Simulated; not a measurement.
# Ca15O16, PBE: a self-consistent calculation at fixed positions

Program: an electronic-structure code (development build), plane waves with its own PAW datasets. The cell is a crystal's, with a point defect. It was generated, and needn't be a real material.

## Input

Lengths are in Å, energies in eV and positions fractional. Keys for the starting density, mixing and convergence are left out.

```yaml
crystal:
  lattice:
    - [-4.81064933, 4.81064933, 4.81064933]
    - [4.81064933, -4.81064933, 4.81064933]
    - [4.81064933, 4.81064933, -4.81064933]
  atoms:
    - { symbol: Ca, position: [0.0, 0.25, 0.75] }
    - { symbol: Ca, position: [0.0, 0.5, 0.5] }
    - { symbol: Ca, position: [0.0, 0.75, 0.25] }
    - { symbol: Ca, position: [0.25, 0.0, 0.75] }
    - { symbol: Ca, position: [0.25, 0.25, 0.5] }
    - { symbol: Ca, position: [0.25, 0.5, 0.25] }
    - { symbol: Ca, position: [0.25, 0.75, 0.0] }
    - { symbol: Ca, position: [0.5, 0.0, 0.5] }
    - { symbol: Ca, position: [0.5, 0.25, 0.25] }
    - { symbol: Ca, position: [0.5, 0.5, 0.0] }
    - { symbol: Ca, position: [0.5, 0.75, 0.75] }
    - { symbol: Ca, position: [0.75, 0.0, 0.25] }
    - { symbol: Ca, position: [0.75, 0.25, 0.0] }
    - { symbol: Ca, position: [0.75, 0.5, 0.75] }
    - { symbol: Ca, position: [0.75, 0.75, 0.5] }
    - { symbol: O, position: [0.5, 0.5, 0.5] }
    - { symbol: O, position: [0.5, 0.75, 0.25] }
    - { symbol: O, position: [0.5, 0.0, 0.0] }
    - { symbol: O, position: [0.5, 0.25, 0.75] }
    - { symbol: O, position: [0.75, 0.5, 0.25] }
    - { symbol: O, position: [0.74811256, 0.74811256, 0.0], spin: 0.3333 }
    - { symbol: O, position: [0.74811256, 0.0, 0.74811256], spin: 0.3333 }
    - { symbol: O, position: [0.75, 0.25, 0.5] }
    - { symbol: O, position: [0.0, 0.5, 0.0] }
    - { symbol: O, position: [0.0, 0.74811256, 0.74811256], spin: 0.3333 }
    - { symbol: O, position: [0.0, 0.0, 0.5] }
    - { symbol: O, position: [0.0, 0.25188744, 0.25188744], spin: 0.3333 }
    - { symbol: O, position: [0.25, 0.5, 0.75] }
    - { symbol: O, position: [0.25, 0.75, 0.5] }
    - { symbol: O, position: [0.25188744, 0.0, 0.25188744], spin: 0.3333 }
    - { symbol: O, position: [0.25188744, 0.25188744, 0.0], spin: 0.3333 }
kpoints:
  mp_grid: { grid: [3, 3, 3], shift: [0.5, 0.5, 0.5] }
magnetization:
  spin_polarized: true
scf:
  occupations: { method: fermi_dirac, width: 0.066 }
hamiltonian:
  pseudopotentials: { kind: paw }
  xc: pbe
basis:
  ecutwfc: 420
```

## Result

- Free energy: -36377.9538 eV per cell, -1173.4824 eV per atom (its zero depends on the PAW datasets)
- Energy extrapolated to zero smearing: -36377.8986 eV per cell
- Valence electrons: 246
- k-points at the start of the run: 4
- Spin: collinear

Electrons near each atom are the smooth valence density's integral over a sphere (radii in Å: Ca 1.40, O 0.95). The spheres may overlap, only waves up to 11 Å⁻¹ are summed, and the values aren't ionic charges. The spin moments are the program's own, from other spheres that don't overlap.

| Atom | Electrons | Spin moment, μB |
|---|---|---|
| Ca 1 | 8.64 | 0.00 |
| Ca 2 | 8.67 | 0.00 |
| Ca 3 | 8.64 | 0.00 |
| Ca 4 | 8.64 | 0.00 |
| Ca 5 | 8.64 | 0.00 |
| Ca 6 | 8.64 | 0.00 |
| Ca 7 | 8.64 | 0.00 |
| Ca 8 | 8.67 | 0.00 |
| Ca 9 | 8.64 | 0.00 |
| Ca 10 | 8.67 | 0.00 |
| Ca 11 | 8.64 | 0.00 |
| Ca 12 | 8.64 | 0.00 |
| Ca 13 | 8.64 | 0.00 |
| Ca 14 | 8.64 | 0.00 |
| Ca 15 | 8.64 | 0.00 |
| O 16 | 5.66 | 0.01 |
| O 17 | 5.66 | 0.03 |
| O 18 | 5.66 | 0.01 |
| O 19 | 5.66 | 0.03 |
| O 20 | 5.66 | 0.03 |
| O 21 | 5.57 | 0.27 |
| O 22 | 5.57 | 0.27 |
| O 23 | 5.66 | 0.03 |
| O 24 | 5.66 | 0.01 |
| O 25 | 5.57 | 0.27 |
| O 26 | 5.66 | 0.01 |
| O 27 | 5.57 | 0.27 |
| O 28 | 5.66 | 0.03 |
| O 29 | 5.66 | 0.03 |
| O 30 | 5.57 | 0.27 |
| O 31 | 5.57 | 0.27 |

Long-wave Fourier components of the smooth valence density, as the integral over the cell of the density times exp(-iG·r), in electrons:

| h k l | d, Å | Re | Im |
|---|---|---|---|
| 0 0 1 | 6.803 | -8.83 | 0.00 |
| 0 1 0 | 6.803 | -8.83 | 0.00 |
| 0 1 -1 | 6.803 | -8.83 | 0.00 |
| 1 0 0 | 6.803 | -8.83 | 0.00 |
| 1 0 -1 | 6.803 | -8.83 | 0.00 |
| 1 -1 0 | 6.803 | -8.83 | 0.00 |
| 1 1 -1 | 4.811 | -7.62 | 0.00 |
| 1 -1 1 | 4.811 | -7.62 | 0.00 |
| 1 -1 -1 | 4.811 | -7.62 | 0.00 |
| 0 1 1 | 3.928 | -6.97 | 0.00 |
| 0 1 -2 | 3.928 | -6.97 | 0.00 |
| 0 2 -1 | 3.928 | -6.97 | 0.00 |
| 1 0 1 | 3.928 | -6.97 | 0.00 |
| 1 0 -2 | 3.928 | -6.97 | 0.00 |

This state isn't known to be the ground state.
